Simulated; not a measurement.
# S2C6, a composed functional: a self-consistent calculation at fixed positions

Program: an electronic-structure code (development build), plane waves with its own PAW datasets. The cell is a known structure type with other elements put in, at an estimated volume, with no exact symmetry. It was generated, and needn't be a real material.

## Input

Lengths are in Å, energies in eV and positions fractional. Keys for the starting density, mixing and convergence are left out.

```yaml
crystal:
  lattice:
    - [4.23547616, -0.00892851, -0.00144956]
    - [-0.00892851, 4.2332463, 0.00139707]
    - [-0.00144956, 0.00139707, 4.23409524]
  atoms:
    - { symbol: S, position: [0.996504, 0.979007, 0.01286] }
    - { symbol: S, position: [0.498331, 0.495278, 0.524858] }
    - { symbol: C, position: [0.254107, 0.010165, 0.491438] }
    - { symbol: C, position: [0.4878, 0.756869, 0.995409] }
    - { symbol: C, position: [0.754276, 0.0229, 0.488858] }
    - { symbol: C, position: [0.494101, 0.269243, 0.994323] }
    - { symbol: C, position: [0.994373, 0.493537, 0.734609] }
    - { symbol: C, position: [0.014578, 0.486124, 0.222328] }
kpoints:
  mp_grid: { grid: [4, 4, 4], shift: [0.0, 0.5, 0.0] }
magnetization:
  spin_polarized: false
scf:
  occupations: { method: gaussian, width: 0.2901 }
  lower_state_search: "off"
hamiltonian:
  pseudopotentials: { kind: paw }
  xc: { exchange: { rpw86: 0.39, pbe: 0.61 }, correlation: pbe }
basis:
  ecutwfc: 420
```

## Result

- Free energy: -3298.4118 eV per cell, -412.3015 eV per atom (its zero depends on the PAW datasets)
- Energy extrapolated to zero smearing: -3298.3482 eV per cell
- Valence electrons: 36
- k-points at the start of the run: 32
- Spin: not polarised

Electrons near each atom are the smooth valence density's integral over a sphere (radii in Å: S 1.32, C 1.06). The spheres may overlap, only waves up to 11 Å⁻¹ are summed, and the values aren't ionic charges.

| Atom | Electrons |
|---|---|
| S 1 | 5.27 |
| S 2 | 5.29 |
| C 3 | 3.25 |
| C 4 | 3.27 |
| C 5 | 3.26 |
| C 6 | 3.27 |
| C 7 | 3.27 |
| C 8 | 3.26 |

Long-wave Fourier components of the smooth valence density, as its integral over the cell times exp(-iG·r), in electrons:

| h k l | d, Å | Re | Im |
|---|---|---|---|
| 1 0 0 | 4.235 | -0.01 | -0.44 |
| 0 0 1 | 4.234 | 0.26 | 0.14 |
| 0 1 0 | 4.233 | -0.27 | -0.56 |
| 1 -1 0 | 3.001 | 0.48 | 0.08 |
| 1 0 -1 | 2.995 | 0.90 | 0.48 |
| 0 1 1 | 2.995 | 0.13 | -0.05 |
| 1 0 1 | 2.993 | 0.46 | -0.89 |
| 0 1 -1 | 2.993 | 0.28 | 1.68 |
| 1 1 0 | 2.988 | 0.92 | 0.28 |
| 1 -1 -1 | 2.449 | -0.22 | -0.16 |
| 1 -1 1 | 2.447 | 0.37 | 0.01 |
| 1 1 -1 | 2.441 | -0.22 | 0.10 |
| 1 1 1 | 2.441 | 0.09 | 0.30 |
| 2 0 0 | 2.118 | 4.46 | 0.33 |

This state isn't known to be the ground state.
